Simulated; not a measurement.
# BiTe2SnAl4Cu2Mg2, PBE: a self-consistent calculation at fixed positions

Program: an electronic-structure code (development build), plane waves with its own PAW datasets. The cell is a stack of two films. It was generated, and needn't be a real material.

## Input

Lengths are in Å, energies in eV and positions fractional. Keys for the starting density, mixing and convergence are left out.

```yaml
crystal:
  lattice:
    - [4.247344, 0.070956, 0.019688]
    - [2.259302, 8.211474, 0.065821]
    - [0.037317, 0.055505, 8.107148]
  atoms:
    - { symbol: Bi, position: [0.261547, 0.413772, 0.164219] }
    - { symbol: Te, position: [0.577515, 0.70375, 0.309089] }
    - { symbol: Te, position: [0.867704, 0.15062, 0.060526] }
    - { symbol: Sn, position: [0.962254, 0.94595, 0.41593] }
    - { symbol: Al, position: [0.637047, 0.814277, 0.903398] }
    - { symbol: Al, position: [0.383981, 0.34448, 0.849705] }
    - { symbol: Al, position: [0.595784, 0.902869, 0.554651] }
    - { symbol: Al, position: [0.832056, 0.375442, 0.605129] }
    - { symbol: Cu, position: [0.437946, 0.194894, 0.565822] }
    - { symbol: Cu, position: [0.815644, 0.505941, 0.87356] }
    - { symbol: Mg, position: [0.99653, 0.073689, 0.795034] }
    - { symbol: Mg, position: [0.227047, 0.645284, 0.681534] }
kpoints:
  mp_grid: { grid: [5, 3, 3], shift: [0.5, 0.5, 0.0] }
magnetization:
  spin_polarized: false
scf:
  occupations: { method: fermi_dirac }
  lower_state_search: "off"
hamiltonian:
  pseudopotentials: { kind: paw }
  xc: pbe
basis:
  ecutwfc: 420
```

## Result

- Free energy: -51622.5719 eV per cell, -4301.8810 eV per atom (its zero depends on the PAW datasets)
- Energy extrapolated to zero smearing: -51622.4819 eV per cell
- Valence electrons: 131
- k-points at the start of the run: 23
- Spin: not polarised

Electrons near each atom are the smooth valence density's integral over a sphere (radii in Å: Bi 1.40, Te 1.40, Sn 1.40, Al 1.40, Cu 1.40, Mg 1.40). The spheres may overlap, only waves up to 11 Å⁻¹ are summed, and the values aren't ionic charges.

| Atom | Electrons |
|---|---|
| Bi 1 | 12.80 |
| Te 2 | 14.08 |
| Te 3 | 14.24 |
| Sn 4 | 12.53 |
| Al 5 | 1.80 |
| Al 6 | 2.27 |
| Al 7 | 2.84 |
| Al 8 | 1.99 |
| Cu 9 | 18.50 |
| Cu 10 | 18.62 |
| Mg 11 | 9.23 |
| Mg 12 | 8.84 |

Long-wave Fourier components of the smooth valence density, as its integral over the cell times exp(-iG·r), in electrons:

| h k l | d, Å | Re | Im |
|---|---|---|---|
| 0 1 0 | 8.172 | -4.65 | -13.9 |
| 0 0 1 | 8.106 | -1.81 | 6.27 |
| 0 1 1 | 5.794 | -11.0 | -13.5 |
| 0 1 -1 | 5.717 | -28.8 | -5.24 |
| 1 1 0 | 4.143 | 5.72 | 1.36 |
| 0 2 0 | 4.086 | 4.91 | -23.4 |
| 1 0 0 | 4.076 | 5.16 | 9.10 |
| 0 0 2 | 4.053 | -0.06 | 2.51 |
| 1 1 1 | 3.707 | 9.38 | -21.0 |
| 1 1 -1 | 3.671 | 3.52 | -19.4 |
| 0 2 1 | 3.669 | 35.4 | 11.6 |
| 0 1 2 | 3.651 | -8.41 | -24.7 |
| 1 0 1 | 3.649 | 20.0 | 24.9 |
| 1 0 -1 | 3.634 | 22.0 | 8.28 |

This state isn't known to be the ground state.
